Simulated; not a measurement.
# Li2P2H4O4, a composed functional: a self-consistent calculation at fixed positions

Program: an electronic-structure code (development build), plane waves with its own PAW datasets. The cell is strained, with displaced atoms. It was generated, and needn't be a real material.

## Input

Lengths are in Å, energies in eV and positions fractional. Keys for the starting density, mixing and convergence are left out.

```yaml
crystal:
  lattice:
    - [0.035007, 5.266065, 0.040066]
    - [4.600255, -2.602197, -0.007976]
    - [2.007719, -0.033365, -6.068431]
  atoms:
    - { symbol: Li, position: [0.27218, 0.998569, 0.00116] }
    - { symbol: Li, position: [0.741541, 0.989119, 0.017213] }
    - { symbol: P, position: [0.796632, 0.587052, 0.719802] }
    - { symbol: P, position: [0.177718, 0.409001, 0.286169] }
    - { symbol: H, position: [0.680869, 0.706827, 0.578391] }
    - { symbol: H, position: [0.010297, 0.333233, 0.416664] }
    - { symbol: H, position: [0.342576, 0.30086, 0.42648] }
    - { symbol: H, position: [0.030011, 0.70845, 0.592759] }
    - { symbol: O, position: [0.943225, 0.865297, 0.853792] }
    - { symbol: O, position: [0.121052, 0.187359, 0.117952] }
    - { symbol: O, position: [0.647883, 0.290024, 0.848568] }
    - { symbol: O, position: [0.350793, 0.715544, 0.14484] }
kpoints:
  mp_grid: { grid: [4, 4, 3], shift: [0.0, 0.0, 0.0] }
magnetization:
  spin_polarized: false
scf:
  occupations: { method: gaussian, width: 0.1487 }
  lower_state_search: "off"
hamiltonian:
  pseudopotentials: { kind: paw }
  xc: { exchange: { rpbe: 0.79, rpw86: 0.21 }, correlation: pbe }
basis:
  ecutwfc: 420
```

## Result

- Free energy: -4277.3604 eV per cell, -356.4467 eV per atom (its zero depends on the PAW datasets)
- Energy extrapolated to zero smearing: -4277.3604 eV per cell
- Valence electrons: 44
- k-points at the start of the run: 26
- Spin: not polarised

Electrons near each atom are the smooth valence density's integral over a sphere (radii in Å: Li 1.40, P 1.39, H 0.66, O 0.95). The spheres may overlap, only waves up to 11 Å⁻¹ are summed, and the values aren't ionic charges.

| Atom | Electrons |
|---|---|
| Li 1 | 4.52 |
| Li 2 | 3.83 |
| P 3 | 8.07 |
| P 4 | 7.72 |
| H 5 | 0.90 |
| H 6 | 1.11 |
| H 7 | 0.77 |
| H 8 | 0.93 |
| O 9 | 5.70 |
| O 10 | 5.72 |
| O 11 | 6.10 |
| O 12 | 6.04 |

Long-wave Fourier components of the smooth valence density, as its integral over the cell times exp(-iG·r), in electrons:

| h k l | d, Å | Re | Im |
|---|---|---|---|
| 0 0 1 | 6.073 | 14.9 | 0.70 |
| 1 0 0 | 4.550 | 5.25 | -1.92 |
| 1 -1 0 | 4.481 | 4.70 | -0.53 |
| 0 1 0 | 4.387 | 1.78 | -0.63 |
| 0 1 1 | 4.239 | 5.94 | 0.25 |
| 1 -1 -1 | 3.945 | -14.4 | -0.72 |
| 1 0 1 | 3.932 | -14.9 | -0.47 |
| 1 0 -1 | 3.407 | 14.6 | -2.42 |
| 1 -1 1 | 3.341 | 14.5 | 0.79 |
| 0 1 -1 | 3.124 | 8.87 | -1.63 |
| 0 0 2 | 3.037 | -1.24 | -0.66 |
| 0 1 2 | 2.967 | 9.54 | -0.48 |
| 1 -1 -2 | 2.743 | -7.45 | 1.19 |
| 1 0 2 | 2.719 | -8.75 | -0.22 |

This state isn't known to be the ground state.
